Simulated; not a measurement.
# LuHg, a composed functional: a self-consistent calculation at fixed positions

Program: an electronic-structure code (development build), plane waves with its own PAW datasets. The cell is a crystal's, with a point defect. It was generated, and needn't be a real material.

## Input

Lengths are in Å, energies in eV and positions fractional. Keys for the starting density, mixing and convergence are left out.

```yaml
crystal:
  lattice:
    - [3.676008, -0.015517, -0.047633]
    - [-0.015517, 3.719284, -0.037999]
    - [-0.047633, -0.037999, 3.582212]
  atoms:
    - { symbol: Lu, position: [0.019405, 0.986167, 0.981934] }
    - { symbol: Hg, position: [0.553065, 0.532809, 0.474088] }
kpoints:
  mp_grid: { grid: [3, 3, 4], shift: [0, 0, 0] }
magnetization:
  spin_polarized: false
scf:
  occupations: { method: fermi_dirac }
hamiltonian:
  pseudopotentials: { kind: paw }
  xc:
    exchange: pbe
    correlation: pbe
    exx: { coeff: 0.397, omega: 0.201 }
basis:
  ecutwfc: 420
```

## Result

The hybrid ran on the mesh above. Its free energy and density were then corrected to a 5×5×5 mesh, by adding the change that a PBE run showed between the two meshes.

- Free energy: -28551.9452 eV per cell, -14275.9726 eV per atom (its zero depends on the PAW datasets)
- Valence electrons: 45
- k-points at the start of the run: 19
- Spin: not polarised

Electrons near each atom are the smooth valence density's integral over a sphere (radii in Å: Lu 1.40, Hg 1.40). The spheres may overlap, only waves up to 11 Å⁻¹ are summed, and the values aren't ionic charges.

| Atom | Electrons |
|---|---|
| Lu 1 | 22.71 |
| Hg 2 | 18.75 |

Long-wave Fourier components of the smooth valence density, as its integral over the cell times exp(-iG·r), in electrons:

| h k l | d, Å | Re | Im |
|---|---|---|---|
| 0 1 0 | 3.719 | 4.70 | 4.67 |
| 1 0 0 | 3.675 | 5.12 | 2.46 |
| 0 0 1 | 3.581 | 4.49 | -0.20 |
| 1 -1 0 | 2.626 | 26.3 | -4.66 |
| 0 1 -1 | 2.607 | 25.8 | -4.36 |
| 1 1 0 | 2.602 | 24.9 | -6.15 |
| 1 0 -1 | 2.599 | 24.8 | -8.84 |
| 0 1 1 | 2.553 | 25.8 | 2.60 |
| 1 0 1 | 2.531 | 25.8 | -1.93 |
| 1 1 -1 | 2.139 | 6.90 | 3.49 |
| 1 -1 -1 | 2.121 | 4.69 | -1.85 |
| 1 -1 1 | 2.113 | 4.97 | -1.57 |
| 1 1 1 | 2.072 | 5.56 | 4.01 |
| 0 2 0 | 1.859 | 17.7 | -0.74 |

This state isn't known to be the ground state.
